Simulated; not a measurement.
# Co2Ge2Ce2, r2SCANh: a self-consistent calculation at fixed positions

Program: an electronic-structure code (development build), plane waves with its own PAW datasets. The cell is strained, with displaced atoms. It was generated, and needn't be a real material.

## Input

Lengths are in Å, energies in eV and positions fractional. Keys for the starting density, mixing and convergence are left out.

```yaml
crystal:
  lattice:
    - [4.272866, -0.007118, -0.06128]
    - [-0.007118, 4.321629, 0.002189]
    - [-0.100884, 0.003604, 7.165499]
  atoms:
    - { symbol: Co, position: [0.038248, 0.035605, 0.01866] }
    - { symbol: Co, position: [0.518505, 0.546739, 0.003733] }
    - { symbol: Ge, position: [0.008965, 0.501883, 0.825081] }
    - { symbol: Ge, position: [0.536914, 0.051346, 0.176467] }
    - { symbol: Ce, position: [0.004072, 0.540283, 0.361812] }
    - { symbol: Ce, position: [0.488032, 0.972398, 0.670078] }
kpoints:
  mp_grid: { grid: [3, 3, 2], shift: [0, 0, 0] }
magnetization:
  spin_polarized: false
scf:
  occupations: { method: fermi_dirac }
hamiltonian:
  pseudopotentials: { kind: paw }
  xc: r2scanh
basis:
  ecutwfc: 500
```

## Result

The hybrid ran on the mesh above. Its free energy and density were then corrected to a 4×4×3 mesh, by adding the change that an r2SCAN run showed between the two meshes.

- Free energy: -32044.1857 eV per cell, -5340.6976 eV per atom (its zero depends on the PAW datasets)
- Valence electrons: 86
- k-points at the start of the run: 10
- Spin: not polarised

Electrons near each atom are the smooth valence density's integral over a sphere (radii in Å: Co 1.39, Ge 1.40, Ce 1.40). The spheres may overlap, only waves up to 11 Å⁻¹ are summed, and the values aren't ionic charges.

| Atom | Electrons |
|---|---|
| Co 1 | 16.64 |
| Co 2 | 16.64 |
| Ge 3 | 13.06 |
| Ge 4 | 13.10 |
| Ce 5 | 9.20 |
| Ce 6 | 9.21 |

Long-wave Fourier components of the smooth valence density, as its integral over the cell times exp(-iG·r), in electrons:

| h k l | d, Å | Re | Im |
|---|---|---|---|
| 0 0 1 | 7.163 | 32.5 | -1.18 |
| 0 1 0 | 4.322 | -0.21 | 0.58 |
| 1 0 0 | 4.272 | -0.01 | -0.51 |
| 1 0 -1 | 3.716 | -3.95 | -8.33 |
| 0 1 1 | 3.702 | -2.50 | -12.4 |
| 0 1 -1 | 3.699 | 3.99 | 8.34 |
| 1 0 1 | 3.624 | 1.53 | 7.35 |
| 0 0 2 | 3.582 | 10.0 | -2.86 |
| 1 -1 0 | 3.043 | -3.08 | 1.02 |
| 1 1 0 | 3.033 | -3.62 | -4.87 |
| 1 -1 -1 | 2.822 | 22.4 | 4.37 |
| 1 1 -1 | 2.813 | 13.8 | -4.95 |
| 1 0 -2 | 2.784 | -0.47 | -21.7 |
| 1 -1 1 | 2.780 | 17.9 | -0.04 |

This state isn't known to be the ground state.
